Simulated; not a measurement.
# Cl4LuBi2, r2SCAN: a self-consistent calculation at fixed positions

Program: an electronic-structure code (development build), plane waves with its own PAW datasets. The cell is a crystal's, with a point defect. It was generated, and needn't be a real material.

## Input

Lengths are in Å, energies in eV and positions fractional. Keys for the starting density, mixing and convergence are left out.

```yaml
crystal:
  lattice:
    - [4.375243, -0.027108, -0.034806]
    - [-0.027108, 4.42497, 0.039965]
    - [-0.080623, 0.092575, 10.01991]
  atoms:
    - { symbol: Cl, position: [0.018812, 0.991561, 0.505546] }
    - { symbol: Lu, position: [0.988515, 0.996432, 0.996331] }
    - { symbol: Cl, position: [0.001022, 0.486131, 0.848176] }
    - { symbol: Cl, position: [0.501852, 0.007449, 0.147043] }
    - { symbol: Cl, position: [0.005632, 0.512846, 0.153606] }
    - { symbol: Bi, position: [0.515827, 0.505595, 0.72147] }
    - { symbol: Bi, position: [0.486649, 0.508032, 0.275717] }
kpoints:
  mp_grid: { grid: [4, 4, 2], shift: [0.0, 0.5, 0.5] }
magnetization:
  spin_polarized: false
scf:
  occupations: { method: fermi_dirac, width: 0.011 }
  lower_state_search: "off"
hamiltonian:
  pseudopotentials: { kind: paw }
  xc: r2scan
basis:
  ecutwfc: 500
```

## Result

- Free energy: -43901.3191 eV per cell, -6271.6170 eV per atom (its zero depends on the PAW datasets)
- Energy extrapolated to zero smearing: -43901.3175 eV per cell
- Valence electrons: 83
- k-points at the start of the run: 16
- Spin: not polarised

Electrons near each atom are the smooth valence density's integral over a sphere (radii in Å: Cl 1.28, Lu 1.40, Bi 1.40). The spheres may overlap, only waves up to 11 Å⁻¹ are summed, and the values aren't ionic charges.

| Atom | Electrons |
|---|---|
| Cl 1 | 6.11 |
| Lu 2 | 22.84 |
| Cl 3 | 6.43 |
| Cl 4 | 6.44 |
| Cl 5 | 6.47 |
| Bi 6 | 12.73 |
| Bi 7 | 12.89 |

Long-wave Fourier components of the smooth valence density, as its integral over the cell times exp(-iG·r), in electrons:

| h k l | d, Å | Re | Im |
|---|---|---|---|
| 0 0 1 | 10.018 | 23.8 | -4.41 |
| 0 0 2 | 5.009 | 0.17 | -4.89 |
| 0 1 0 | 4.424 | -0.75 | 1.39 |
| 1 0 0 | 4.375 | 8.77 | 0.89 |
| 0 1 1 | 4.074 | 16.2 | -3.09 |
| 1 0 -1 | 4.032 | 22.6 | -2.32 |
| 0 1 -1 | 4.020 | 14.9 | 2.85 |
| 1 0 1 | 3.986 | 18.6 | 6.06 |
| 0 1 2 | 3.346 | 40.6 | -3.06 |
| 0 0 3 | 3.339 | 11.0 | 0.45 |
| 1 0 -2 | 3.321 | 36.5 | -3.85 |
| 0 1 -2 | 3.287 | 39.2 | 2.94 |
| 1 0 2 | 3.269 | 36.9 | 5.27 |
| 1 -1 0 | 3.130 | 26.6 | 0.88 |

This state isn't known to be the ground state.
